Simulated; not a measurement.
# Cu6Se4, PBE: a self-consistent calculation at fixed positions

Program: an electronic-structure code (development build), plane waves with its own PAW datasets. The cell matches entry 9009856 of the Crystallography Open Database, at 1.002 times its volume per atom.

## Input

Lengths are in Å, energies in eV and positions fractional. Keys for the starting density, mixing and convergence are left out.

```yaml
crystal:
  lattice:
    - [6.407398, 0.0, 0.0]
    - [0.0, 6.407398, 0.0]
    - [0.0, 0.0, 4.28194]
  atoms:
    - { symbol: Cu, position: [0.0, 0.0, 0.0] }
    - { symbol: Cu, position: [0.5, 0.5, 0.0] }
    - { symbol: Cu, position: [0.647, 0.853, 0.219] }
    - { symbol: Cu, position: [0.853, 0.353, 0.781] }
    - { symbol: Cu, position: [0.353, 0.147, 0.219] }
    - { symbol: Cu, position: [0.147, 0.647, 0.781] }
    - { symbol: Se, position: [0.272, 0.772, 0.264] }
    - { symbol: Se, position: [0.772, 0.728, 0.736] }
    - { symbol: Se, position: [0.728, 0.228, 0.264] }
    - { symbol: Se, position: [0.228, 0.272, 0.736] }
kpoints:
  mp_grid: { grid: [3, 3, 4], shift: [0.0, 0.0, 0.0] }
magnetization:
  spin_polarized: false
scf:
  occupations: { method: gaussian, width: 0.0221 }
  lower_state_search: "off"
hamiltonian:
  pseudopotentials: { kind: paw }
  xc: pbe
basis:
  ecutwfc: 420
```

## Result

- Free energy: -61628.5351 eV per cell, -6162.8535 eV per atom (its zero depends on the PAW datasets)
- Energy extrapolated to zero smearing: -61628.5334 eV per cell
- Valence electrons: 178
- k-points at the start of the run: 9
- Spin: not polarised

Electrons near each atom are the smooth valence density's integral over a sphere (radii in Å: Cu 1.40, Se 1.40). The spheres may overlap, only waves up to 11 Å⁻¹ are summed, and the values aren't ionic charges.

| Atom | Electrons |
|---|---|
| Cu 1 | 18.60 |
| Cu 2 | 18.60 |
| Cu 3 | 18.73 |
| Cu 4 | 18.73 |
| Cu 5 | 18.73 |
| Cu 6 | 18.73 |
| Se 7 | 15.20 |
| Se 8 | 15.20 |
| Se 9 | 15.20 |
| Se 10 | 15.20 |

Long-wave Fourier components of the smooth valence density, as its integral over the cell times exp(-iG·r), in electrons:

| h k l | d, Å | Re | Im |
|---|---|---|---|
| 1 1 0 | 4.531 | 8.08 | 0.00 |
| 1 -1 0 | 4.531 | 8.08 | 0.00 |
| 0 0 1 | 4.282 | 41.1 | 0.00 |
| 0 1 1 | 3.560 | 0.00 | -43.4 |
| 0 1 -1 | 3.560 | 0.00 | 43.4 |
| 1 0 1 | 3.560 | 0.00 | 43.4 |
| 1 0 -1 | 3.560 | 0.00 | -43.4 |
| 0 2 0 | 3.204 | -29.9 | 0.00 |
| 2 0 0 | 3.204 | -29.9 | 0.00 |
| 1 1 1 | 3.112 | 25.4 | -6.49 |
| 1 1 -1 | 3.112 | 25.4 | 6.49 |
| 1 -1 1 | 3.112 | 25.4 | 6.49 |
| 1 -1 -1 | 3.112 | 25.4 | -6.49 |
| 1 2 0 | 2.865 | -32.3 | 0.00 |

This state isn't known to be the ground state.
